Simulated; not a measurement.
# Mn2Cl4, PBE: a self-consistent calculation at fixed positions

Program: an electronic-structure code (development build), plane waves with its own PAW datasets. The cell is disordered. It was generated, and needn't be a real material.

## Input

Lengths are in Å, energies in eV and positions fractional. Keys for the starting density, mixing and convergence are left out.

```yaml
crystal:
  lattice:
    - [5.847962, -0.64924, -0.434217]
    - [-0.214382, 5.147612, 1.88212]
    - [-0.090018, -1.391207, 4.664795]
  atoms:
    - { symbol: Mn, position: [0.108232, 0.748223, 0.393497] }
    - { symbol: Mn, position: [0.447565, 0.94589, 0.889927] }
    - { symbol: Cl, position: [0.654721, 0.497241, 0.126325] }
    - { symbol: Cl, position: [0.947714, 0.972791, 0.877599] }
    - { symbol: Cl, position: [0.732951, 0.060206, 0.390384] }
    - { symbol: Cl, position: [0.093688, 0.455725, 0.913714] }
kpoints:
  mp_grid: { grid: [3, 4, 4], shift: [0.0, 0.0, 0.0] }
magnetization:
  spin_polarized: false
scf:
  occupations: { method: fermi_dirac }
  lower_state_search: "off"
hamiltonian:
  pseudopotentials: { kind: paw }
  xc: pbe
basis:
  ecutwfc: 420
```

## Result

- Free energy: -12108.3619 eV per cell, -2018.0603 eV per atom (its zero depends on the PAW datasets)
- Energy extrapolated to zero smearing: -12108.0009 eV per cell
- Valence electrons: 58
- k-points at the start of the run: 26
- Spin: not polarised

Electrons near each atom are the smooth valence density's integral over a sphere (radii in Å: Mn 1.40, Cl 1.28). The spheres may overlap, only waves up to 11 Å⁻¹ are summed, and the values aren't ionic charges.

| Atom | Electrons |
|---|---|
| Mn 1 | 13.59 |
| Mn 2 | 13.58 |
| Cl 3 | 6.05 |
| Cl 4 | 6.08 |
| Cl 5 | 6.07 |
| Cl 6 | 6.06 |

Long-wave Fourier components of the smooth valence density, as the integral over the cell of the density times exp(-iG·r), in electrons:

| h k l | d, Å | Re | Im |
|---|---|---|---|
| 1 0 0 | 5.810 | 4.14 | -3.30 |
| 0 1 0 | 5.400 | 11.7 | 14.6 |
| 0 0 1 | 4.854 | 7.92 | -0.58 |
| 1 -1 0 | 4.326 | -17.7 | -4.44 |
| 1 0 -1 | 3.816 | -14.3 | 6.22 |
| 0 1 1 | 3.708 | 5.15 | 2.99 |
| 1 1 0 | 3.667 | 1.57 | 5.82 |
| 1 0 1 | 3.640 | -6.91 | -4.63 |
| 0 1 -1 | 3.519 | -1.93 | -13.2 |
| 1 -1 -1 | 3.362 | 8.11 | 6.36 |
| 1 -1 1 | 3.111 | -6.57 | 2.92 |
| 1 1 1 | 2.933 | -3.58 | -23.9 |
| 1 1 -1 | 2.918 | -18.4 | -2.93 |
| 2 0 0 | 2.905 | 9.49 | -8.54 |

This state isn't known to be the ground state. Spin polarisation was switched off, and a magnetic state may lie much lower.
